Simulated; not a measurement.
# Cu2V4O6, PBE +U: a self-consistent calculation at fixed positions

Program: an electronic-structure code (development build), plane waves with its own PAW datasets. The cell is a known structure type with other elements put in, at an estimated volume. It was generated, and needn't be a real material.

## Input

Lengths are in Å, energies in eV and positions fractional. Keys for the starting density, mixing and convergence are left out.

```yaml
crystal:
  lattice:
    - [3.94533771, 0.0, 0.0]
    - [0.0, 9.22222668, 0.0]
    - [0.0, 0.0, 3.14640715]
  atoms:
    - { symbol: Cu, position: [0.25, 0.25, 0.369] }
    - { symbol: Cu, position: [0.75, 0.75, 0.631] }
    - { symbol: V, position: [0.75, 0.086, 0.82] }
    - { symbol: V, position: [0.75, 0.414, 0.82] }
    - { symbol: V, position: [0.25, 0.914, 0.18] }
    - { symbol: V, position: [0.25, 0.586, 0.18] }
    - { symbol: O, position: [0.75, 0.25, 0.453] }
    - { symbol: O, position: [0.25, 0.75, 0.547] }
    - { symbol: O, position: [0.25, 0.094, 0.869] }
    - { symbol: O, position: [0.25, 0.406, 0.869] }
    - { symbol: O, position: [0.75, 0.906, 0.131] }
    - { symbol: O, position: [0.75, 0.594, 0.131] }
kpoints:
  mp_grid: { grid: [5, 2, 6], shift: [0.0, 0.5, 0.0] }
magnetization:
  spin_polarized: true
scf:
  occupations: { method: gaussian, width: 0.0645 }
hamiltonian:
  pseudopotentials: { kind: paw }
  xc: pbe
  hubbard:
    projectors: all-electron-ortho-atomic
    sites:
      - { species: Cu, l: d, u_eff: 1.69 }
      - { species: V, l: d, u_eff: 2.81 }
basis:
  ecutwfc: 420
```

## Result

- Free energy: -28294.6159 eV per cell, -2357.8847 eV per atom (its zero depends on the PAW datasets)
- Energy extrapolated to zero smearing: -28294.6066 eV per cell
- Valence electrons: 126
- k-points at the start of the run: 30 (the crystal's symmetry wasn't imposed)
- Spin: collinear
- Total spin moment of the cell: about 0.2 μB

Electrons near each atom are the smooth valence density's integral over a sphere (radii in Å: Cu 1.40, V 1.40, O 0.95). The spheres may overlap, only waves up to 11 Å⁻¹ are summed, and the values aren't ionic charges. The spin moments are the program's own, from other spheres that don't overlap.

| Atom | Electrons | Spin moment, μB |
|---|---|---|
| Cu 1 | 19.11 | 0.04 |
| Cu 2 | 19.11 | 0.04 |
| V 3 | 12.93 | -1.70 |
| V 4 | 12.94 | 1.73 |
| V 5 | 12.94 | 1.73 |
| V 6 | 12.93 | -1.70 |
| O 7 | 5.84 | 0.01 |
| O 8 | 5.84 | 0.01 |
| O 9 | 5.84 | 0.00 |
| O 10 | 5.84 | 0.01 |
| O 11 | 5.84 | 0.01 |
| O 12 | 5.84 | 0.00 |

Long-wave Fourier components of the smooth valence density, as its integral over the cell times exp(-iG·r), in electrons:

| h k l | d, Å | Re | Im |
|---|---|---|---|
| 0 2 0 | 4.611 | -16.5 | 0.02 |
| 1 1 0 | 3.627 | -13.3 | -0.01 |
| 1 -1 0 | 3.627 | 13.3 | -0.01 |
| 0 0 1 | 3.146 | -1.78 | 0.00 |
| 0 1 1 | 2.978 | -1.15 | -0.01 |
| 0 1 -1 | 2.978 | 1.15 | 0.01 |
| 0 2 1 | 2.599 | 36.6 | 0.00 |
| 0 2 -1 | 2.599 | 36.6 | 0.00 |
| 1 0 1 | 2.460 | -31.8 | 0.00 |
| 1 0 -1 | 2.460 | 31.8 | 0.00 |
| 1 3 0 | 2.425 | 31.9 | 0.00 |
| 1 -3 0 | 2.425 | -31.9 | 0.00 |
| 1 1 1 | 2.377 | 10.8 | -0.01 |
| 1 1 -1 | 2.377 | 10.8 | -0.01 |

This state isn't known to be the ground state.
